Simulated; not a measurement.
# Li2Au2Sn2, HSE06: a self-consistent calculation at fixed positions

Program: an electronic-structure code (development build), plane waves with its own PAW datasets. The cell is strained, with displaced atoms. It was generated, and needn't be a real material.

## Input

Lengths are in Å, energies in eV and positions fractional. Keys for the starting density, mixing and convergence are left out.

```yaml
crystal:
  lattice:
    - [2.348651, 4.070526, 0.019216]
    - [-2.316323, 4.051861, 0.023877]
    - [-0.006025, 0.032157, 6.073043]
  atoms:
    - { symbol: Li, position: [0.998259, 0.983319, 0.946818] }
    - { symbol: Li, position: [0.004742, 0.030651, 0.507854] }
    - { symbol: Au, position: [0.301664, 0.309885, 0.257558] }
    - { symbol: Au, position: [0.678071, 0.708384, 0.749902] }
    - { symbol: Sn, position: [0.659605, 0.616085, 0.251699] }
    - { symbol: Sn, position: [0.309735, 0.394662, 0.735004] }
kpoints:
  mp_grid: { grid: [3, 3, 2], shift: [0, 0, 0] }
magnetization:
  spin_polarized: false
scf:
  occupations: { method: fermi_dirac }
hamiltonian:
  pseudopotentials: { kind: paw }
  xc: hse06
basis:
  ecutwfc: 420
```

## Result

The hybrid ran on the mesh above. Its free energy and density were then corrected to a 5×5×3 mesh, by adding the change that a PBE run showed between the two meshes.

- Free energy: -38772.8795 eV per cell, -6462.1466 eV per atom (its zero depends on the PAW datasets)
- Valence electrons: 72
- k-points at the start of the run: 10
- Spin: not polarised

Electrons near each atom are the smooth valence density's integral over a sphere (radii in Å: Li 1.40, Au 1.40, Sn 1.40). The spheres may overlap, only waves up to 11 Å⁻¹ are summed, and the values aren't ionic charges.

| Atom | Electrons |
|---|---|
| Li 1 | 2.68 |
| Li 2 | 2.69 |
| Au 3 | 17.96 |
| Au 4 | 17.98 |
| Sn 5 | 12.28 |
| Sn 6 | 12.33 |

Long-wave Fourier components of the smooth valence density, as its integral over the cell times exp(-iG·r), in electrons:

| h k l | d, Å | Re | Im |
|---|---|---|---|
| 0 0 1 | 6.073 | -2.19 | 0.92 |
| 1 1 0 | 4.061 | -22.2 | -0.63 |
| 1 0 0 | 4.059 | -15.7 | -1.63 |
| 0 1 0 | 4.031 | -20.1 | 0.86 |
| 1 1 1 | 3.392 | -0.04 | -0.69 |
| 1 0 1 | 3.380 | -7.58 | 2.13 |
| 0 1 1 | 3.369 | -12.2 | 3.38 |
| 1 0 -1 | 3.369 | 8.46 | 0.59 |
| 1 1 -1 | 3.359 | 1.34 | -0.20 |
| 0 1 -1 | 3.348 | 13.9 | -0.17 |
| 0 0 2 | 3.036 | -36.8 | 0.75 |
| 1 1 2 | 2.444 | 20.6 | 0.70 |
| 1 0 2 | 2.436 | 15.5 | 1.82 |
| 0 1 2 | 2.434 | 18.7 | 0.42 |

This state isn't known to be the ground state.
